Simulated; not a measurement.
# Ba2CuMgN2, a composed functional: a self-consistent calculation at fixed positions

Program: an electronic-structure code (development build), plane waves with its own PAW datasets. The cell is a known structure type with other elements put in, at an estimated volume. It was generated, and needn't be a real material.

## Input

Lengths are in Å, energies in eV and positions fractional. Keys for the starting density, mixing and convergence are left out.

```yaml
crystal:
  lattice:
    - [4.15562907, 0.0, 0.0]
    - [-2.07781454, 3.59888508, 0.0]
    - [-2.07781454, 1.19962836, 9.51849551]
  atoms:
    - { symbol: Ba, position: [0.7475, 0.2525, 0.2425], spin: 0.0 }
    - { symbol: Ba, position: [0.2525, 0.7475, 0.7575], spin: 0.0 }
    - { symbol: Cu, position: [0.5, 0.5, 0.5], spin: 1.0 }
    - { symbol: Mg, position: [0.0, 0.0, 0.0], spin: 0.0 }
    - { symbol: "N", position: [0.439, 0.561, 0.317], spin: 0.0 }
    - { symbol: "N", position: [0.561, 0.439, 0.683], spin: 0.0 }
kpoints:
  mp_grid: { grid: [5, 5, 2], shift: [0, 0, 0] }
magnetization:
  spin_polarized: true
scf:
  occupations: { method: fermi_dirac, width: 0.0523 }
hamiltonian:
  pseudopotentials: { kind: paw }
  xc: { exchange: pbesol, correlation: pbesol, exx: { coeff: 0.418 } }
basis:
  ecutwfc: 420
```

## Result

- Free energy: -21102.9584 eV per cell, -3517.1597 eV per atom (its zero depends on the PAW datasets)
- Energy extrapolated to zero smearing: -21102.9584 eV per cell
- Valence electrons: 59
- k-points at the start of the run: 18
- Spin: collinear
- Total spin moment of the cell: about 2.0 μB

Electrons near each atom are the smooth valence density's integral over a sphere (radii in Å: Ba 1.40, Cu 1.40, Mg 1.40, N 1.02). The spheres may overlap, only waves up to 11 Å⁻¹ are summed, and the values aren't ionic charges. The spin moments are the program's own, from other spheres that don't overlap.

| Atom | Electrons | Spin moment, μB |
|---|---|---|
| Ba 1 | 7.49 | 0.04 |
| Ba 2 | 7.49 | 0.04 |
| Cu 3 | 19.54 | 0.46 |
| Mg 4 | 8.86 | 0.10 |
| N 5 | 4.88 | 0.44 |
| N 6 | 4.88 | 0.44 |

Long-wave Fourier components of the smooth valence density, as its integral over the cell times exp(-iG·r), in electrons:

| h k l | d, Å | Re | Im |
|---|---|---|---|
| 0 0 1 | 9.518 | -12.1 | 0.00 |
| 0 0 2 | 4.759 | 6.81 | 0.00 |
| 1 0 0 | 3.571 | -15.6 | 0.00 |
| 1 -1 -1 | 3.571 | -15.6 | 0.00 |
| 0 1 0 | 3.571 | -15.6 | 0.00 |
| 1 0 -1 | 3.490 | 19.8 | 0.00 |
| 0 1 1 | 3.490 | 19.8 | 0.00 |
| 1 -1 0 | 3.490 | 19.7 | 0.00 |
| 1 -1 -2 | 3.214 | 30.2 | 0.00 |
| 0 1 -1 | 3.214 | 30.1 | 0.00 |
| 1 0 1 | 3.214 | 30.1 | 0.00 |
| 0 0 3 | 3.173 | -1.66 | 0.00 |
| 0 1 2 | 3.045 | -5.62 | 0.00 |
| 1 0 -2 | 3.045 | -5.62 | 0.00 |

This state isn't known to be the ground state.
